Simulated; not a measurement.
# CuBa15O16, PBEsol +U: a self-consistent calculation at fixed positions

Program: an electronic-structure code (development build), plane waves with its own PAW datasets. The cell is a crystal's, with a point defect. It was generated, and needn't be a real material.

## Input

Lengths are in Å, energies in eV and positions fractional. Keys for the starting density, mixing and convergence are left out.

```yaml
crystal:
  lattice:
    - [-5.51302238, 5.51302238, 5.51302238]
    - [5.51302238, -5.51302238, 5.51302238]
    - [5.51302238, 5.51302238, -5.51302238]
  atoms:
    - { symbol: Cu, position: [0.0, 0.0, 0.0], spin: -2.0 }
    - { symbol: Ba, position: [0.0, 0.25, 0.75] }
    - { symbol: Ba, position: [0.0, 0.5, 0.5] }
    - { symbol: Ba, position: [0.0, 0.75, 0.25] }
    - { symbol: Ba, position: [0.25, 0.0, 0.75] }
    - { symbol: Ba, position: [0.25, 0.25, 0.5] }
    - { symbol: Ba, position: [0.25, 0.5, 0.25] }
    - { symbol: Ba, position: [0.25, 0.75, 0.0] }
    - { symbol: Ba, position: [0.5, 0.0, 0.5] }
    - { symbol: Ba, position: [0.5, 0.25, 0.25] }
    - { symbol: Ba, position: [0.5, 0.5, 0.0] }
    - { symbol: Ba, position: [0.5, 0.75, 0.75] }
    - { symbol: Ba, position: [0.75, 0.0, 0.25] }
    - { symbol: Ba, position: [0.75, 0.25, 0.0] }
    - { symbol: Ba, position: [0.75, 0.5, 0.75] }
    - { symbol: Ba, position: [0.75, 0.75, 0.5] }
    - { symbol: O, position: [0.5, 0.5, 0.5] }
    - { symbol: O, position: [0.5, 0.75, 0.25] }
    - { symbol: O, position: [0.5, 0.0, 0.0] }
    - { symbol: O, position: [0.5, 0.25, 0.75] }
    - { symbol: O, position: [0.75, 0.5, 0.25] }
    - { symbol: O, position: [0.737828529, 0.737828529, 0.0] }
    - { symbol: O, position: [0.737828529, 0.0, 0.737828529] }
    - { symbol: O, position: [0.75, 0.25, 0.5] }
    - { symbol: O, position: [0.0, 0.5, 0.0] }
    - { symbol: O, position: [0.0, 0.737828529, 0.737828529] }
    - { symbol: O, position: [0.0, 0.0, 0.5] }
    - { symbol: O, position: [0.0, 0.262171471, 0.262171471] }
    - { symbol: O, position: [0.25, 0.5, 0.75] }
    - { symbol: O, position: [0.25, 0.75, 0.5] }
    - { symbol: O, position: [0.262171471, 0.0, 0.262171471] }
    - { symbol: O, position: [0.262171471, 0.262171471, 0.0] }
kpoints:
  mp_grid: { grid: [3, 3, 3], shift: [0.5, 0.5, 0.5] }
magnetization:
  spin_polarized: true
scf:
  occupations: { method: fermi_dirac, width: 0.0623 }
  lower_state_search: "off"
hamiltonian:
  pseudopotentials: { kind: paw }
  xc: pbesol
  hubbard:
    projectors: all-electron-ortho-atomic
    sites: [{ species: Cu, l: d, u_eff: 6.91 }]
basis:
  ecutwfc: 420
total_charge: 1
```

## Result

- Free energy: -103544.2259 eV per cell, -3235.7571 eV per atom (its zero depends on the PAW datasets)
- Valence electrons: 264
- Spin: collinear

Electrons near each atom are the smooth valence density's integral over a sphere (radii in Å: Cu 1.40, Ba 1.40, O 0.95). The spheres may overlap, only waves up to 11 Å⁻¹ are summed, and the values aren't ionic charges. The spin moments are the program's own, from other spheres that don't overlap.

| Atom | Electrons | Spin moment, μB |
|---|---|---|
| Cu 1 | 17.83 | -0.01 |
| Ba 2 | 7.40 | 0.00 |
| Ba 3 | 7.44 | -0.01 |
| Ba 4 | 7.40 | 0.00 |
| Ba 5 | 7.40 | 0.00 |
| Ba 6 | 7.40 | 0.00 |
| Ba 7 | 7.40 | 0.00 |
| Ba 8 | 7.40 | 0.00 |
| Ba 9 | 7.44 | -0.01 |
| Ba 10 | 7.40 | 0.00 |
| Ba 11 | 7.44 | -0.01 |
| Ba 12 | 7.40 | 0.00 |
| Ba 13 | 7.40 | 0.00 |
| Ba 14 | 7.40 | 0.00 |
| Ba 15 | 7.40 | 0.00 |
| Ba 16 | 7.40 | 0.00 |
| O 17 | 5.54 | -0.01 |
| O 18 | 5.54 | -0.02 |
| O 19 | 5.54 | -0.01 |
| O 20 | 5.54 | -0.02 |
| O 21 | 5.54 | -0.02 |
| O 22 | 5.50 | -0.09 |
| O 23 | 5.50 | -0.09 |
| O 24 | 5.54 | -0.02 |
| O 25 | 5.54 | -0.01 |
| O 26 | 5.50 | -0.09 |
| O 27 | 5.54 | -0.01 |
| O 28 | 5.50 | -0.09 |
| O 29 | 5.54 | -0.02 |
| O 30 | 5.54 | -0.02 |
| O 31 | 5.50 | -0.09 |
| O 32 | 5.50 | -0.09 |

Eigenvalues of the Hubbard occupation matrices (spin up; spin down):

- Cu 1 3d: 0.99 0.99 1.00 1.00 1.00; 1.00 1.00 1.00 1.00 1.00

Long-wave Fourier components of the smooth valence density, as its integral over the cell times exp(-iG·r), in electrons:

| h k l | d, Å | Re | Im |
|---|---|---|---|
| 1 0 -1 | 7.797 | 8.05 | 0.00 |
| 1 -1 0 | 7.797 | 8.05 | 0.00 |
| 0 0 1 | 7.797 | 8.05 | 0.00 |
| 0 1 0 | 7.797 | 8.05 | 0.00 |
| 0 1 -1 | 7.797 | 8.05 | 0.00 |
| 1 0 0 | 7.797 | 8.05 | 0.00 |
| 1 -1 -1 | 5.513 | 10.6 | 0.00 |
| 1 1 -1 | 5.513 | 10.6 | 0.00 |
| 1 -1 1 | 5.513 | 10.6 | 0.00 |
| 2 -1 -1 | 4.501 | 9.21 | 0.00 |
| 0 1 1 | 4.501 | 9.21 | 0.00 |
| 0 1 -2 | 4.501 | 9.21 | 0.00 |
| 0 2 -1 | 4.501 | 9.21 | 0.00 |
| 1 0 1 | 4.501 | 9.21 | 0.00 |

This state isn't known to be the ground state.
